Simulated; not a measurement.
# O6Cr2, PBE +U with spin-orbit coupling: a self-consistent calculation at fixed positions

Program: an electronic-structure code (development build), plane waves with its own PAW datasets. The cell is strained, with displaced atoms. It was generated, and needn't be a real material.

## Input

Lengths are in Å, energies in eV and positions fractional. Keys for the starting density, mixing and convergence are left out.

```yaml
crystal:
  lattice:
    - [2.38368696, 4.25310888, 0.00464929]
    - [2.37902563, -4.25050013, 0.00057923]
    - [-0.00627008, -0.0027316, -5.71021798]
  atoms:
    - { symbol: O, position: [0.13669695, 0.47137947, 0.75985085] }
    - { symbol: O, position: [0.45796642, 0.14633091, 0.26521195] }
    - { symbol: Cr, position: [0.890505, 0.10167482, 0.74467201], spin: 3, spin_axis: [-0.0011, -0.00048, -1.0] }
    - { symbol: Cr, position: [0.10479202, 0.90303381, 0.25133833], spin: 3, spin_axis: [-0.0011, -0.00048, -1.0] }
    - { symbol: O, position: [0.88484799, 0.8713514, 0.00593242] }
    - { symbol: O, position: [0.90821268, 0.90970421, 0.4960215] }
    - { symbol: O, position: [0.6588503, 0.19772696, 0.73211465] }
    - { symbol: O, position: [0.19175465, 0.65591354, 0.25561596] }
kpoints:
  mp_grid: { grid: [4, 4, 3], shift: [0.0, 0.0, 0.5] }
magnetization:
  noncollinear: true
  spin_orbit: true
scf:
  occupations: { method: fermi_dirac }
hamiltonian:
  pseudopotentials: { kind: paw_fr }
  xc: pbe
  hubbard:
    projectors: all-electron-ortho-atomic
    sites: [{ species: Cr, l: d, u_eff: 3.94 }]
basis:
  ecutwfc: 420
```

## Result

- Free energy: -10145.0803 eV per cell, -1268.1350 eV per atom (its zero depends on the PAW datasets)
- Energy extrapolated to zero smearing: -10145.0802 eV per cell
- Valence electrons: 64
- k-points at the start of the run: 48
- Spin: spinor wavefunctions, with every site's spin moment under 0.01 μB

Electrons near each atom are the smooth valence density's integral over a sphere (radii in Å: O 0.95, Cr 1.40). The spheres may overlap, only waves up to 11 Å⁻¹ are summed, and the values aren't ionic charges.

| Atom | Electrons |
|---|---|
| O 1 | 5.71 |
| O 2 | 5.83 |
| Cr 3 | 17.26 |
| Cr 4 | 17.84 |
| O 5 | 5.73 |
| O 6 | 5.81 |
| O 7 | 5.97 |
| O 8 | 5.89 |

Eigenvalues of the Hubbard occupation matrices (spin and orbital together):

- Cr 3 3d: 0.40 0.40 0.42 0.42 0.43 0.43 0.45 0.45 0.49 0.49
- Cr 4 3d: 0.41 0.41 0.42 0.42 0.43 0.43 0.45 0.45 0.49 0.49

Long-wave Fourier components of the smooth valence density, as its integral over the cell times exp(-iG·r), in electrons:

| h k l | d, Å | Re | Im |
|---|---|---|---|
| 0 0 1 | 5.710 | -1.49 | -0.43 |
| 1 -1 0 | 4.252 | 1.69 | -0.65 |
| 1 0 0 | 4.157 | 22.5 | 0.74 |
| 0 1 0 | 4.153 | 22.2 | 0.70 |
| 1 -1 -1 | 3.412 | 25.8 | 1.47 |
| 1 -1 1 | 3.409 | -24.6 | -1.35 |
| 1 0 -1 | 3.365 | 18.1 | -3.00 |
| 0 1 -1 | 3.361 | -18.8 | 5.49 |
| 1 0 1 | 3.357 | -17.8 | 3.03 |
| 0 1 1 | 3.357 | 15.3 | -2.09 |
| 0 0 2 | 2.855 | -25.9 | 0.13 |
| 2 -1 0 | 2.437 | 3.73 | 12.4 |
| 1 -2 0 | 2.435 | 5.56 | -13.0 |
| 1 1 0 | 2.381 | 15.8 | 17.5 |

This state isn't known to be the ground state.
